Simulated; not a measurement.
# ITmO4Bi2, PBE: a self-consistent calculation at fixed positions

Program: an electronic-structure code (development build), plane waves with its own PAW datasets. The cell is a slab in vacuum. It was generated, and needn't be a real material.

## Input

Lengths are in Å, energies in eV and positions fractional. Keys for the starting density, mixing and convergence are left out.

```yaml
crystal:
  lattice:
    - [10.396234, 0.0, 0.0]
    - [-0.005129, 3.977848, 0.0]
    - [0.0, 0.0, 19.90462007]
  atoms:
    - { symbol: I, position: [0.618323, 0.989344, 0.5571662] }
    - { symbol: Tm, position: [0.056487, 0.012672, 0.46767863] }
    - { symbol: O, position: [0.248261, 0.039144, 0.53171563] }
    - { symbol: O, position: [0.193266, 0.544618, 0.44371659] }
    - { symbol: O, position: [0.003915, 0.991231, 0.57296346] }
    - { symbol: O, position: [0.944659, 0.52398, 0.49756924] }
    - { symbol: Bi, position: [0.331916, 0.487144, 0.50439429] }
    - { symbol: Bi, position: [0.782882, 0.544542, 0.42703654] }
kpoints:
  mp_grid: { grid: [2, 5, 1], shift: [0.5, 0.5, 0.0] }
magnetization:
  spin_polarized: false
scf:
  occupations: { method: fermi_dirac }
  lower_state_search: "off"
hamiltonian:
  pseudopotentials: { kind: paw }
  xc: pbe
efield:
  axis: 3
  dipole_correction: true
basis:
  ecutwfc: 420
```

## Result

- Free energy: -47482.3787 eV per cell, -5935.2973 eV per atom (its zero depends on the PAW datasets)
- Energy extrapolated to zero smearing: -47482.1000 eV per cell
- Valence electrons: 94
- k-points at the start of the run: 5
- Spin: not polarised

Electrons near each atom are the smooth valence density's integral over a sphere (radii in Å: I 1.40, Tm 1.40, O 0.95, Bi 1.40). The spheres may overlap, only waves up to 11 Å⁻¹ are summed, and the values aren't ionic charges.

| Atom | Electrons |
|---|---|
| I 1 | 14.97 |
| Tm 2 | 20.87 |
| O 3 | 5.60 |
| O 4 | 5.73 |
| O 5 | 5.28 |
| O 6 | 5.48 |
| Bi 7 | 13.06 |
| Bi 8 | 12.66 |

Long-wave Fourier components of the smooth valence density, as its integral over the cell times exp(-iG·r), in electrons:

| h k l | d, Å | Re | Im |
|---|---|---|---|
| 0 0 1 | 19.905 | -88.6 | -2.95 |
| 1 0 0 | 10.396 | 18.4 | -4.75 |
| 0 0 2 | 9.952 | 74.0 | 5.21 |
| 1 0 1 | 9.215 | -17.3 | -1.53 |
| 1 0 -1 | 9.215 | -17.8 | 13.9 |
| 1 0 2 | 7.189 | 15.5 | 4.49 |
| 1 0 -2 | 7.189 | 15.2 | -24.4 |
| 0 0 3 | 6.635 | -53.6 | -6.48 |
| 1 0 3 | 5.593 | -13.6 | -4.92 |
| 1 0 -3 | 5.593 | -10.7 | 33.8 |
| 2 0 0 | 5.198 | -0.68 | -12.6 |
| 2 0 1 | 5.029 | 3.00 | 16.4 |
| 2 0 -1 | 5.029 | -2.95 | 6.90 |
| 0 0 4 | 4.976 | 32.2 | 6.88 |

This state isn't known to be the ground state.
